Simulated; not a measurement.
# Sr2F2Bi2S4, PBE: a self-consistent calculation at fixed positions

Program: an electronic-structure code (development build), plane waves with its own PAW datasets. The cell matches entry 4336114 of the Crystallography Open Database, at 1.024 times its volume per atom.

## Input

Lengths are in Å, energies in eV and positions fractional. Keys for the starting density, mixing and convergence are left out.

```yaml
crystal:
  lattice:
    - [4.111966, 0.0, 0.0]
    - [0.0, 4.111966, 0.0]
    - [0.0, 0.0, 13.925642]
  atoms:
    - { symbol: Sr, position: [0.25, 0.25, 0.1025] }
    - { symbol: Sr, position: [0.75, 0.75, 0.8975] }
    - { symbol: F, position: [0.75, 0.25, 0.0] }
    - { symbol: F, position: [0.25, 0.75, 0.0] }
    - { symbol: Bi, position: [0.25, 0.25, 0.6286] }
    - { symbol: Bi, position: [0.75, 0.75, 0.3714] }
    - { symbol: S, position: [0.25, 0.25, 0.379] }
    - { symbol: S, position: [0.75, 0.75, 0.621] }
    - { symbol: S, position: [0.25, 0.25, 0.811] }
    - { symbol: S, position: [0.75, 0.75, 0.189] }
kpoints:
  mp_grid: { grid: [5, 5, 2], shift: [0.0, 0.0, 0.5] }
magnetization:
  spin_polarized: false
scf:
  occupations: { method: fermi_dirac }
  lower_state_search: "off"
hamiltonian:
  pseudopotentials: { kind: paw }
  xc: pbe
basis:
  ecutwfc: 420
```

## Result

- Free energy: -37118.8191 eV per cell, -3711.8819 eV per atom (its zero depends on the PAW datasets)
- Energy extrapolated to zero smearing: -37118.8182 eV per cell
- Valence electrons: 88
- k-points at the start of the run: 6
- Spin: not polarised

Electrons near each atom are the smooth valence density's integral over a sphere (radii in Å: Sr 1.40, F 0.96, Bi 1.40, S 1.32). The spheres may overlap, only waves up to 11 Å⁻¹ are summed, and the values aren't ionic charges.

| Atom | Electrons |
|---|---|
| Sr 1 | 8.02 |
| Sr 2 | 8.02 |
| F 3 | 6.72 |
| F 4 | 6.72 |
| Bi 5 | 12.62 |
| Bi 6 | 12.62 |
| S 7 | 5.21 |
| S 8 | 5.21 |
| S 9 | 5.32 |
| S 10 | 5.32 |

Long-wave Fourier components of the smooth valence density, as its integral over the cell times exp(-iG·r), in electrons:

| h k l | d, Å | Re | Im |
|---|---|---|---|
| 0 0 1 | 13.926 | 5.16 | 0.00 |
| 0 0 2 | 6.963 | 9.89 | 0.00 |
| 0 0 3 | 4.642 | 22.0 | 0.00 |
| 0 1 1 | 3.944 | 8.91 | 0.00 |
| 0 1 -1 | 3.944 | -8.91 | 0.00 |
| 1 0 1 | 3.944 | 8.91 | 0.00 |
| 1 0 -1 | 3.944 | -8.91 | 0.00 |
| 0 1 2 | 3.541 | -17.4 | 0.00 |
| 0 1 -2 | 3.541 | 17.4 | 0.00 |
| 1 0 2 | 3.541 | -17.4 | 0.00 |
| 1 0 -2 | 3.541 | 17.4 | 0.00 |
| 0 0 4 | 3.481 | -21.3 | 0.00 |
| 0 1 3 | 3.078 | -4.89 | 0.00 |
| 0 1 -3 | 3.078 | 4.89 | 0.00 |

This state isn't known to be the ground state.
